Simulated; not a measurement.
# RbF3Cr, PBE0: a self-consistent calculation at fixed positions

Program: an electronic-structure code (development build), plane waves with its own PAW datasets. The cell is a known structure type with other elements put in, then strained and with its atoms displaced. It was generated, and needn't be a real material.

## Input

Lengths are in Å, energies in eV and positions fractional. Keys for the starting density, mixing and convergence are left out.

```yaml
crystal:
  lattice:
    - [4.298409, 0.027098, -0.107872]
    - [0.027098, 4.182128, 0.022585]
    - [-0.107872, 0.022585, 4.183793]
  atoms:
    - { symbol: Rb, position: [0.98893, 0.006428, 0.995076] }
    - { symbol: F, position: [0.512021, 0.502107, 0.000462] }
    - { symbol: F, position: [0.990241, 0.506424, 0.499281] }
    - { symbol: F, position: [0.496386, 0.998956, 0.503616] }
    - { symbol: Cr, position: [0.50405, 0.500256, 0.491877], spin: 3.0 }
kpoints:
  mp_grid: { grid: [4, 4, 4], shift: [0, 0, 0] }
magnetization:
  spin_polarized: true
scf:
  occupations: { method: fermi_dirac }
  lower_state_search: full
hamiltonian:
  pseudopotentials: { kind: paw }
  xc: pbe0
basis:
  ecutwfc: 420
```

## Result

- Free energy: -9076.5952 eV per cell, -1815.3190 eV per atom (its zero depends on the PAW datasets)
- Valence electrons: 44
- Spin: collinear
- Total spin moment of the cell: about 4.0 μB

Electrons near each atom are the smooth valence density's integral over a sphere (radii in Å: Rb 1.40, F 0.96, Cr 1.40). The spheres may overlap, only waves up to 11 Å⁻¹ are summed, and the values aren't ionic charges. The spin moments are the program's own, from other spheres that don't overlap.

| Atom | Electrons | Spin moment, μB |
|---|---|---|
| Rb 1 | 7.47 | 0.00 |
| F 2 | 6.76 | 0.03 |
| F 3 | 6.76 | 0.05 |
| F 4 | 6.76 | 0.03 |
| Cr 5 | 13.16 | 3.24 |

Long-wave Fourier components of the smooth valence density, as its integral over the cell times exp(-iG·r), in electrons:

| h k l | d, Å | Re | Im |
|---|---|---|---|
| 1 0 0 | 4.294 | -11.5 | 1.42 |
| 0 1 0 | 4.182 | -11.5 | 0.16 |
| 0 0 1 | 4.180 | -11.5 | -0.28 |
| 1 0 -1 | 3.074 | 8.14 | -0.22 |
| 1 1 0 | 3.016 | 7.98 | -0.91 |
| 1 -1 0 | 2.976 | 7.88 | -0.77 |
| 0 1 1 | 2.973 | 7.94 | 0.41 |
| 0 1 -1 | 2.940 | 7.84 | -1.13 |
| 1 0 1 | 2.921 | 7.75 | 0.71 |
| 1 1 -1 | 2.478 | 9.58 | 0.56 |
| 1 -1 -1 | 2.476 | 9.55 | 1.24 |
| 1 1 1 | 2.414 | 9.26 | -0.31 |
| 1 -1 1 | 2.376 | 9.05 | 0.34 |
| 2 0 0 | 2.147 | 22.3 | 0.02 |

This state isn't known to be the ground state. A hybrid can settle in a wrong state on a partly filled d or f shell, so these values are doubtful.
